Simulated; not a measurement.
# Ga4Au4Ca4, r2SCAN: a self-consistent calculation at fixed positions

Program: an electronic-structure code (development build), plane waves with its own PAW datasets. The cell is strained, with displaced atoms. It was generated, and needn't be a real material.

## Input

Lengths are in Å, energies in eV and positions fractional. Keys for the starting density, mixing and convergence are left out.

```yaml
crystal:
  lattice:
    - [7.393762, -0.02998, -0.069484]
    - [-0.018699, 4.487616, -0.111621]
    - [-0.073787, -0.190041, 7.443468]
  atoms:
    - { symbol: Ga, position: [0.147092, 0.232613, 0.074885] }
    - { symbol: Ga, position: [0.354092, 0.734518, 0.591044] }
    - { symbol: Ga, position: [0.715675, 0.257897, 0.399844] }
    - { symbol: Ga, position: [0.830522, 0.723382, 0.930341] }
    - { symbol: Au, position: [0.307986, 0.170031, 0.3797] }
    - { symbol: Au, position: [0.223669, 0.771953, 0.923445] }
    - { symbol: Au, position: [0.771522, 0.195863, 0.066555] }
    - { symbol: Au, position: [0.676775, 0.696109, 0.577409] }
    - { symbol: Ca, position: [0.065122, 0.199811, 0.747712] }
    - { symbol: Ca, position: [0.494881, 0.751196, 0.217179] }
    - { symbol: Ca, position: [0.509826, 0.283391, 0.771715] }
    - { symbol: Ca, position: [0.96058, 0.700546, 0.267275] }
kpoints:
  mp_grid: { grid: [3, 4, 3], shift: [0.0, 0.5, 0.0] }
magnetization:
  spin_polarized: false
scf:
  occupations: { method: fermi_dirac }
  lower_state_search: "off"
hamiltonian:
  pseudopotentials: { kind: paw }
  xc: r2scan
basis:
  ecutwfc: 500
```

## Result

- Free energy: -75107.1067 eV per cell, -6258.9256 eV per atom (its zero depends on the PAW datasets)
- Energy extrapolated to zero smearing: -75107.0114 eV per cell
- Valence electrons: 168
- k-points at the start of the run: 18
- Spin: not polarised

Electrons near each atom are the smooth valence density's integral over a sphere (radii in Å: Ga 1.40, Au 1.40, Ca 1.40). The spheres may overlap, only waves up to 11 Å⁻¹ are summed, and the values aren't ionic charges.

| Atom | Electrons |
|---|---|
| Ga 1 | 12.35 |
| Ga 2 | 12.29 |
| Ga 3 | 12.29 |
| Ga 4 | 12.25 |
| Au 5 | 18.00 |
| Au 6 | 18.08 |
| Au 7 | 18.13 |
| Au 8 | 18.10 |
| Ca 9 | 8.64 |
| Ca 10 | 8.61 |
| Ca 11 | 8.59 |
| Ca 12 | 8.55 |

Long-wave Fourier components of the smooth valence density, as its integral over the cell times exp(-iG·r), in electrons:

| h k l | d, Å | Re | Im |
|---|---|---|---|
| 0 0 1 | 7.435 | 7.03 | -3.61 |
| 1 0 0 | 7.393 | -6.55 | 1.46 |
| 1 0 -1 | 5.295 | 26.0 | 0.65 |
| 1 0 1 | 5.192 | 34.2 | -4.50 |
| 0 1 0 | 4.483 | 5.78 | 1.78 |
| 0 1 -1 | 3.928 | 27.2 | 3.77 |
| 1 -1 0 | 3.849 | 1.29 | -5.25 |
| 1 1 0 | 3.818 | 3.47 | -17.3 |
| 0 1 1 | 3.756 | -15.0 | -9.44 |
| 0 0 2 | 3.718 | 19.9 | 3.84 |
| 2 0 0 | 3.696 | -41.5 | -0.27 |
| 1 1 -1 | 3.472 | 9.23 | 3.58 |
| 1 -1 1 | 3.465 | -13.6 | 10.4 |
| 1 -1 -1 | 3.373 | -8.77 | -1.67 |

This state isn't known to be the ground state.
